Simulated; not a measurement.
# BaSb2O6, r2SCAN: a self-consistent calculation at fixed positions

Program: an electronic-structure code (development build), plane waves with its own PAW datasets. The cell matches entry 2009658 of the Crystallography Open Database, at 0.973 times its volume per atom.

## Input

Lengths are in Å, energies in eV and positions fractional. Keys for the starting density, mixing and convergence are left out.

```yaml
crystal:
  lattice:
    - [2.628042, 4.551899, 0.0]
    - [-2.628042, 4.551899, 0.0]
    - [0.0, 0.0, 5.708592]
  atoms:
    - { symbol: Ba, position: [0.0, 0.0, 0.0] }
    - { symbol: Sb, position: [0.33333, 0.33334, 0.5] }
    - { symbol: Sb, position: [0.66667, 0.66666, 0.5] }
    - { symbol: O, position: [0.3875, 0.6125, 0.3159] }
    - { symbol: O, position: [0.0, 0.3875, 0.3159] }
    - { symbol: O, position: [0.6125, 0.0, 0.3159] }
    - { symbol: O, position: [0.0, 0.6125, 0.6841] }
    - { symbol: O, position: [0.6125, 0.3875, 0.6841] }
    - { symbol: O, position: [0.3875, 0.0, 0.6841] }
kpoints:
  mp_grid: { grid: [4, 4, 3], shift: [0.0, 0.0, 0.0] }
magnetization:
  spin_polarized: false
scf:
  occupations: { method: gaussian, width: 0.0155 }
  lower_state_search: "off"
hamiltonian:
  pseudopotentials: { kind: paw }
  xc: r2scan
basis:
  ecutwfc: 500
```

## Result

- Free energy: -22376.7604 eV per cell, -2486.3067 eV per atom (its zero depends on the PAW datasets)
- Energy extrapolated to zero smearing: -22376.7604 eV per cell
- Valence electrons: 76
- k-points at the start of the run: 9
- Spin: not polarised

Electrons near each atom are the smooth valence density's integral over a sphere (radii in Å: Ba 1.40, Sb 1.40, O 0.95). The spheres may overlap, only waves up to 11 Å⁻¹ are summed, and the values aren't ionic charges.

| Atom | Electrons |
|---|---|
| Ba 1 | 7.33 |
| Sb 2 | 14.36 |
| Sb 3 | 14.36 |
| O 4 | 5.87 |
| O 5 | 5.87 |
| O 6 | 5.87 |
| O 7 | 5.87 |
| O 8 | 5.87 |
| O 9 | 5.87 |

Long-wave Fourier components of the smooth valence density, as its integral over the cell times exp(-iG·r), in electrons:

| h k l | d, Å | Re | Im |
|---|---|---|---|
| 0 0 1 | 5.709 | -31.2 | 0.00 |
| 0 1 0 | 4.552 | -10.9 | 0.00 |
| 1 0 0 | 4.552 | -10.9 | 0.00 |
| 1 1 0 | 4.552 | -10.9 | 0.00 |
| 0 1 1 | 3.559 | 16.3 | 0.00 |
| 0 1 -1 | 3.559 | 16.3 | 0.00 |
| 1 0 1 | 3.559 | 16.3 | 0.00 |
| 1 0 -1 | 3.559 | 16.3 | 0.00 |
| 1 1 1 | 3.559 | 16.3 | 0.00 |
| 1 1 -1 | 3.559 | 16.3 | 0.00 |
| 0 0 2 | 2.854 | 2.02 | 0.00 |
| 1 2 0 | 2.628 | 6.87 | 0.00 |
| 1 -1 0 | 2.628 | 6.87 | 0.00 |
| 2 1 0 | 2.628 | 6.87 | 0.00 |

This state isn't known to be the ground state.
